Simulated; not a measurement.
# NiAsO4, HSE06: a self-consistent calculation at fixed positions

Program: an electronic-structure code (development build), plane waves with its own PAW datasets. The cell is a known structure type with other elements put in, at an estimated volume. It was generated, and needn't be a real material.

## Input

Lengths are in Å, energies in eV and positions fractional. Keys for the starting density, mixing and convergence are left out.

```yaml
crystal:
  lattice:
    - [-2.411014, 2.411014, 3.26717]
    - [2.411014, -2.411014, 3.26717]
    - [2.411014, 2.411014, -3.26717]
  atoms:
    - { symbol: Ni, position: [0.0, 0.0, 0.0], spin: 2.0 }
    - { symbol: As, position: [0.25, 0.75, 0.5] }
    - { symbol: O, position: [0.389, 0.35, 0.503] }
    - { symbol: O, position: [0.65, 0.153, 0.039] }
    - { symbol: O, position: [0.847, 0.886, 0.497] }
    - { symbol: O, position: [0.114, 0.611, 0.961] }
kpoints:
  mp_grid: { grid: [5, 5, 5], shift: [0, 0, 0] }
magnetization:
  spin_polarized: true
scf:
  occupations: { method: fermi_dirac, width: 0.0786 }
hamiltonian:
  pseudopotentials: { kind: paw }
  xc: hse06
basis:
  ecutwfc: 420
```

## Result

- Free energy: -12954.4968 eV per cell, -2159.0828 eV per atom (its zero depends on the PAW datasets)
- Energy extrapolated to zero smearing: -12954.4967 eV per cell
- Valence electrons: 57
- k-points at the start of the run: 21
- Spin: collinear
- Total spin moment of the cell: about 3.0 μB

Electrons near each atom are the smooth valence density's integral over a sphere (radii in Å: Ni 1.38, As 1.40, O 0.95). The spheres may overlap, only waves up to 11 Å⁻¹ are summed, and the values aren't ionic charges. The spin moments are the program's own, from other spheres that don't overlap.

| Atom | Electrons | Spin moment, μB |
|---|---|---|
| Ni 1 | 18.15 | 1.96 |
| As 2 | 13.95 | -0.02 |
| O 3 | 5.51 | 0.23 |
| O 4 | 5.51 | 0.23 |
| O 5 | 5.51 | 0.23 |
| O 6 | 5.51 | 0.23 |

Long-wave Fourier components of the smooth valence density, as its integral over the cell times exp(-iG·r), in electrons:

| h k l | d, Å | Re | Im |
|---|---|---|---|
| 0 1 0 | 3.880 | 14.5 | 9.45 |
| 0 1 -1 | 3.880 | 14.5 | -9.45 |
| 1 0 0 | 3.880 | 14.5 | -9.45 |
| 1 0 -1 | 3.880 | 14.5 | 9.45 |
| 0 0 1 | 3.410 | 3.37 | 0.00 |
| 1 -1 0 | 3.410 | 3.37 | 0.00 |
| 1 1 -1 | 3.267 | 5.12 | 0.00 |
| 1 -1 1 | 2.411 | 5.85 | 0.00 |
| 1 -1 -1 | 2.411 | 5.85 | 0.00 |
| 0 2 -1 | 2.359 | 20.1 | -14.2 |
| 1 1 0 | 2.359 | 20.1 | 14.2 |
| 1 1 -2 | 2.359 | 20.1 | 14.2 |
| 2 0 -1 | 2.359 | 20.1 | -14.2 |
| 0 1 1 | 2.048 | 8.66 | -8.40 |

This state isn't known to be the ground state.
